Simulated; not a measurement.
# Os4Se8, LDA: a self-consistent calculation at fixed positions

Program: an electronic-structure code (development build), plane waves with its own PAW datasets. The cell matches entry 5910034 of the Crystallography Open Database, at 1.047 times its volume per atom.

## Input

Lengths are in Å, energies in eV and positions fractional. Keys for the starting density, mixing and convergence are left out.

```yaml
crystal:
  lattice:
    - [6.021143, 0.0, 0.0]
    - [0.0, 6.021143, 0.0]
    - [0.0, 0.0, 6.021143]
  atoms:
    - { symbol: Os, position: [0.0, 0.0, 0.0] }
    - { symbol: Os, position: [0.5, 0.0, 0.5] }
    - { symbol: Os, position: [0.5, 0.5, 0.0] }
    - { symbol: Os, position: [0.0, 0.5, 0.5] }
    - { symbol: Se, position: [0.384, 0.384, 0.384] }
    - { symbol: Se, position: [0.116, 0.616, 0.884] }
    - { symbol: Se, position: [0.884, 0.116, 0.616] }
    - { symbol: Se, position: [0.616, 0.884, 0.116] }
    - { symbol: Se, position: [0.616, 0.616, 0.616] }
    - { symbol: Se, position: [0.884, 0.384, 0.116] }
    - { symbol: Se, position: [0.116, 0.884, 0.384] }
    - { symbol: Se, position: [0.384, 0.116, 0.884] }
kpoints:
  mp_grid: { grid: [3, 3, 3], shift: [0.5, 0.5, 0.5] }
magnetization:
  spin_polarized: false
scf:
  occupations: { method: fermi_dirac }
  lower_state_search: "off"
hamiltonian:
  pseudopotentials: { kind: paw }
  xc: lda
basis:
  ecutwfc: 420
```

## Result

- Free energy: -87542.5805 eV per cell, -7295.2150 eV per atom (its zero depends on the PAW datasets)
- Energy extrapolated to zero smearing: -87542.5784 eV per cell
- Valence electrons: 192
- k-points at the start of the run: 4
- Spin: not polarised

Electrons near each atom are the smooth valence density's integral over a sphere (radii in Å: Os 1.40, Se 1.40). The spheres may overlap, only waves up to 11 Å⁻¹ are summed, and the values aren't ionic charges.

| Atom | Electrons |
|---|---|
| Os 1 | 15.03 |
| Os 2 | 15.03 |
| Os 3 | 15.03 |
| Os 4 | 15.03 |
| Se 5 | 15.27 |
| Se 6 | 15.27 |
| Se 7 | 15.27 |
| Se 8 | 15.27 |
| Se 9 | 15.27 |
| Se 10 | 15.27 |
| Se 11 | 15.27 |
| Se 12 | 15.27 |

Long-wave Fourier components of the smooth valence density, as the integral over the cell of the density times exp(-iG·r), in electrons:

| h k l | d, Å | Re | Im |
|---|---|---|---|
| 1 1 1 | 3.476 | 2.59 | 0.00 |
| 1 1 -1 | 3.476 | 2.59 | 0.00 |
| 1 -1 1 | 3.476 | 2.59 | 0.00 |
| 1 -1 -1 | 3.476 | 2.59 | 0.00 |
| 0 0 2 | 3.011 | 46.4 | 0.00 |
| 0 2 0 | 3.011 | 46.4 | 0.00 |
| 2 0 0 | 3.011 | 46.4 | 0.00 |
| 0 2 1 | 2.693 | 53.1 | 0.00 |
| 0 2 -1 | 2.693 | -53.1 | 0.00 |
| 1 0 2 | 2.693 | 53.1 | 0.00 |
| 1 0 -2 | 2.693 | -53.1 | 0.00 |
| 2 1 0 | 2.693 | 53.1 | 0.00 |
| 2 -1 0 | 2.693 | -53.1 | 0.00 |
| 1 1 2 | 2.458 | -37.1 | 0.00 |

This state isn't known to be the ground state.
